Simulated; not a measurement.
# CaF6PdCu, PBE +U: a self-consistent calculation at fixed positions

Program: an electronic-structure code (development build), plane waves with its own PAW datasets. The cell is a crystal's, with a point defect. It was generated, and needn't be a real material.

## Input

Lengths are in Å, energies in eV and positions fractional. Keys for the starting density, mixing and convergence are left out.

```yaml
crystal:
  lattice:
    - [2.835159, 4.742761, 0.001326]
    - [-2.819966, 4.73399, 0.012782]
    - [-2.835766, 1.582702, 5.195664]
  atoms:
    - { symbol: Ca, position: [0.501349, 0.006076, 0.495221] }
    - { symbol: F, position: [0.248866, 0.839008, 0.788967] }
    - { symbol: F, position: [0.89605, 0.479586, 0.790771] }
    - { symbol: F, position: [0.630353, 0.115305, 0.792797] }
    - { symbol: F, position: [0.746339, 0.168286, 0.211544] }
    - { symbol: F, position: [0.070433, 0.550602, 0.206343] }
    - { symbol: F, position: [0.358857, 0.896235, 0.201159] }
    - { symbol: Pd, position: [0.033442, 0.970653, 0.019743] }
    - { symbol: Cu, position: [0.736883, 0.507554, 0.186654] }
kpoints:
  mp_grid: { grid: [4, 5, 4], shift: [0.0, 0.0, 0.0] }
magnetization:
  spin_polarized: true
scf:
  occupations: { method: fermi_dirac, width: 0.0264 }
hamiltonian:
  pseudopotentials: { kind: paw }
  xc: pbe
  hubbard: { projectors: atomic, sites: [{ species: Cu, l: d, u_eff: 5.65 }] }
basis:
  ecutwfc: 420
```

## Result

- Free energy: -20265.0178 eV per cell, -2251.6686 eV per atom (its zero depends on the PAW datasets)
- Energy extrapolated to zero smearing: -20265.0155 eV per cell
- Valence electrons: 89
- k-points at the start of the run: 42
- Spin: collinear
- Total spin moment of the cell: about 1.0 μB

Electrons near each atom are the smooth valence density's integral over a sphere (radii in Å: Ca 1.40, F 0.96, Pd 1.40, Cu 1.40). The spheres may overlap, only waves up to 11 Å⁻¹ are summed, and the values aren't ionic charges. The spin moments are the program's own, from other spheres that don't overlap.

| Atom | Electrons | Spin moment, μB |
|---|---|---|
| Ca 1 | 8.38 | 0.01 |
| F 2 | 6.67 | 0.13 |
| F 3 | 6.64 | 0.05 |
| F 4 | 6.62 | 0.00 |
| F 5 | 6.75 | 0.06 |
| F 6 | 6.73 | 0.05 |
| F 7 | 6.74 | 0.00 |
| Pd 8 | 17.45 | 0.55 |
| Cu 9 | 18.79 | 0.00 |

Eigenvalues of the Hubbard occupation matrices (spin up; spin down):

- Cu 9 3d: 0.96 0.98 0.99 1.00 1.00; 0.97 0.98 0.99 1.00 1.00

Long-wave Fourier components of the smooth valence density, as its integral over the cell times exp(-iG·r), in electrons:

| h k l | d, Å | Re | Im |
|---|---|---|---|
| 0 0 1 | 5.188 | 24.2 | -17.5 |
| 1 0 0 | 4.639 | 7.83 | 14.6 |
| 0 1 1 | 4.636 | 2.27 | 16.7 |
| 1 1 0 | 4.529 | 9.09 | -16.8 |
| 1 0 -1 | 4.128 | 8.63 | 4.34 |
| 0 1 0 | 4.106 | 7.95 | 3.63 |
| 1 1 1 | 4.052 | 8.45 | -9.11 |
| 0 1 2 | 3.042 | 25.6 | 8.78 |
| 1 0 1 | 3.035 | 27.1 | 2.32 |
| 1 1 -1 | 3.002 | 28.2 | -4.64 |
| 1 -1 -1 | 2.828 | 15.1 | -8.14 |
| 2 1 0 | 2.761 | 13.9 | -1.73 |
| 1 2 1 | 2.754 | 13.5 | 6.12 |
| 1 0 -2 | 2.624 | -3.51 | -10.1 |

This state isn't known to be the ground state.
